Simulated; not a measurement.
# Pb2O7N2F2, r2SCAN: a self-consistent calculation at fixed positions

Program: an electronic-structure code (development build), plane waves with its own PAW datasets. The cell matches entry 7120415 of the Crystallography Open Database, at 0.975 times its volume per atom.

## Input

Lengths are in Å, energies in eV and positions fractional. Keys for the starting density, mixing and convergence are left out.

```yaml
crystal:
  lattice:
    - [-5.124231, 0.0, 0.0]
    - [0.0, 0.0, 4.864173]
    - [0.0, 7.461187, 2.432086]
  atoms:
    - { symbol: Pb, position: [0.0, 0.11948, 0.75804] }
    - { symbol: Pb, position: [0.0, 0.87752, 0.24196] }
    - { symbol: O, position: [0.5, 0.2883, 0.7654] }
    - { symbol: O, position: [0.5, 0.0537, 0.2346] }
    - { symbol: O, position: [0.2881, 0.6774, 0.6252] }
    - { symbol: O, position: [0.7119, 0.3026, 0.3748] }
    - { symbol: O, position: [0.7119, 0.6774, 0.6252] }
    - { symbol: O, position: [0.2881, 0.3026, 0.3748] }
    - { symbol: "N", position: [0.5, 0.5503, 0.6754] }
    - { symbol: "N", position: [0.5, 0.2257, 0.3246] }
    - { symbol: F, position: [0.746, 0.768, 0.0] }
    - { symbol: F, position: [0.254, 0.768, 0.0] }
    - { symbol: O, position: [0.0, 0.282, 0.0] }
kpoints:
  mp_grid: { grid: [4, 4, 3], shift: [0.5, 0.5, 0.0] }
magnetization:
  spin_polarized: false
scf:
  occupations: { method: gaussian, width: 0.0505 }
  lower_state_search: "off"
hamiltonian:
  pseudopotentials: { kind: paw }
  xc: r2scan
basis:
  ecutwfc: 500
```

## Result

- Free energy: -30195.1519 eV per cell, -2322.7040 eV per atom (its zero depends on the PAW datasets)
- Energy extrapolated to zero smearing: -30195.1376 eV per cell
- Valence electrons: 94
- k-points at the start of the run: 12
- Spin: not polarised

Electrons near each atom are the smooth valence density's integral over a sphere (radii in Å: Pb 1.40, O 0.95, N 1.02, F 0.96). The spheres may overlap, only waves up to 11 Å⁻¹ are summed, and the values aren't ionic charges.

| Atom | Electrons |
|---|---|
| Pb 1 | 11.72 |
| Pb 2 | 11.72 |
| O 3 | 5.97 |
| O 4 | 5.97 |
| O 5 | 5.97 |
| O 6 | 5.97 |
| O 7 | 5.97 |
| O 8 | 5.97 |
| N 9 | 6.74 |
| N 10 | 6.74 |
| F 11 | 6.59 |
| F 12 | 6.59 |
| O 13 | 5.37 |

Long-wave Fourier components of the smooth valence density, as its integral over the cell times exp(-iG·r), in electrons:

| h k l | d, Å | Re | Im |
|---|---|---|---|
| 0 0 1 | 7.461 | 1.53 | 0.00 |
| 1 0 0 | 5.124 | 2.58 | 0.00 |
| 0 1 0 | 4.625 | 7.67 | -2.35 |
| 0 1 1 | 4.625 | 7.67 | -2.35 |
| 1 0 1 | 4.224 | 11.5 | 0.00 |
| 1 0 -1 | 4.224 | 11.5 | 0.00 |
| 0 0 2 | 3.731 | -14.3 | 0.00 |
| 0 1 -1 | 3.478 | 9.10 | 17.1 |
| 0 1 2 | 3.478 | 9.10 | 17.1 |
| 1 1 0 | 3.433 | 12.0 | 3.61 |
| 1 1 1 | 3.433 | 12.0 | 3.61 |
| 1 -1 0 | 3.433 | 12.0 | -3.61 |
| 1 -1 -1 | 3.433 | 12.0 | -3.61 |
| 1 0 2 | 3.016 | 1.21 | 0.00 |

This state isn't known to be the ground state.
